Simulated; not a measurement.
# PdDy, r2SCAN +U: a self-consistent calculation at fixed positions

Program: an electronic-structure code (development build), plane waves with its own PAW datasets. The cell matches entry 1527910 of the Crystallography Open Database, at 1.021 times its volume per atom.

## Input

Lengths are in Å, energies in eV and positions fractional. Keys for the starting density, mixing and convergence are left out.

```yaml
crystal:
  lattice:
    - [3.51040391, 0.0, 0.0]
    - [0.0, 3.51040391, 0.0]
    - [0.0, 0.0, 3.51040391]
  atoms:
    - { symbol: Pd, position: [0.5, 0.5, 0.5], spin: 1.0 }
    - { symbol: Dy, position: [0.0, 0.0, 0.0], spin: -5.0 }
kpoints:
  mp_grid: { grid: [5, 5, 5], shift: [0.5, 0.5, 0.5] }
magnetization:
  spin_polarized: true
scf:
  occupations: { method: fermi_dirac }
hamiltonian:
  pseudopotentials: { kind: paw }
  xc: r2scan
  hubbard:
    projectors: all-electron-ortho-atomic
    sites:
      - { species: Dy, l: f, u_eff: 7.05 }
      - { species: Pd, l: d, u_eff: 3.06 }
basis:
  ecutwfc: 500
```

## Result

- Free energy: -17604.5476 eV per cell, -8802.2738 eV per atom (its zero depends on the PAW datasets)
- Energy extrapolated to zero smearing: -17604.5422 eV per cell
- Valence electrons: 38
- k-points at the start of the run: 63 (the crystal's symmetry wasn't imposed)
- Spin: collinear
- Total spin moment of the cell: about -5.0 μB

Electrons near each atom are the smooth valence density's integral over a sphere (radii in Å: Pd 1.40, Dy 1.40). The spheres may overlap, only waves up to 11 Å⁻¹ are summed, and the values aren't ionic charges. The spin moments are the program's own, from other spheres that don't overlap.

| Atom | Electrons | Spin moment, μB |
|---|---|---|
| Pd 1 | 17.41 | 0.05 |
| Dy 2 | 17.65 | -5.05 |

Long-wave Fourier components of the smooth valence density, as its integral over the cell times exp(-iG·r), in electrons:

| h k l | d, Å | Re | Im |
|---|---|---|---|
| 0 0 1 | 3.510 | 0.65 | 0.00 |
| 0 1 0 | 3.510 | 0.64 | 0.00 |
| 1 0 0 | 3.510 | 0.64 | 0.00 |
| 0 1 1 | 2.482 | 20.5 | 0.00 |
| 0 1 -1 | 2.482 | 20.5 | 0.00 |
| 1 0 1 | 2.482 | 20.5 | 0.00 |
| 1 0 -1 | 2.482 | 20.5 | 0.00 |
| 1 1 0 | 2.482 | 20.5 | 0.00 |
| 1 -1 0 | 2.482 | 20.5 | 0.00 |
| 1 1 1 | 2.027 | 1.25 | 0.00 |
| 1 1 -1 | 2.027 | 1.25 | 0.00 |
| 1 -1 1 | 2.027 | 1.25 | 0.00 |
| 1 -1 -1 | 2.027 | 1.25 | 0.00 |
| 0 0 2 | 1.755 | 13.1 | 0.00 |

This state isn't known to be the ground state. An open f shell has many self-consistent states, and a run often ends in a higher one.
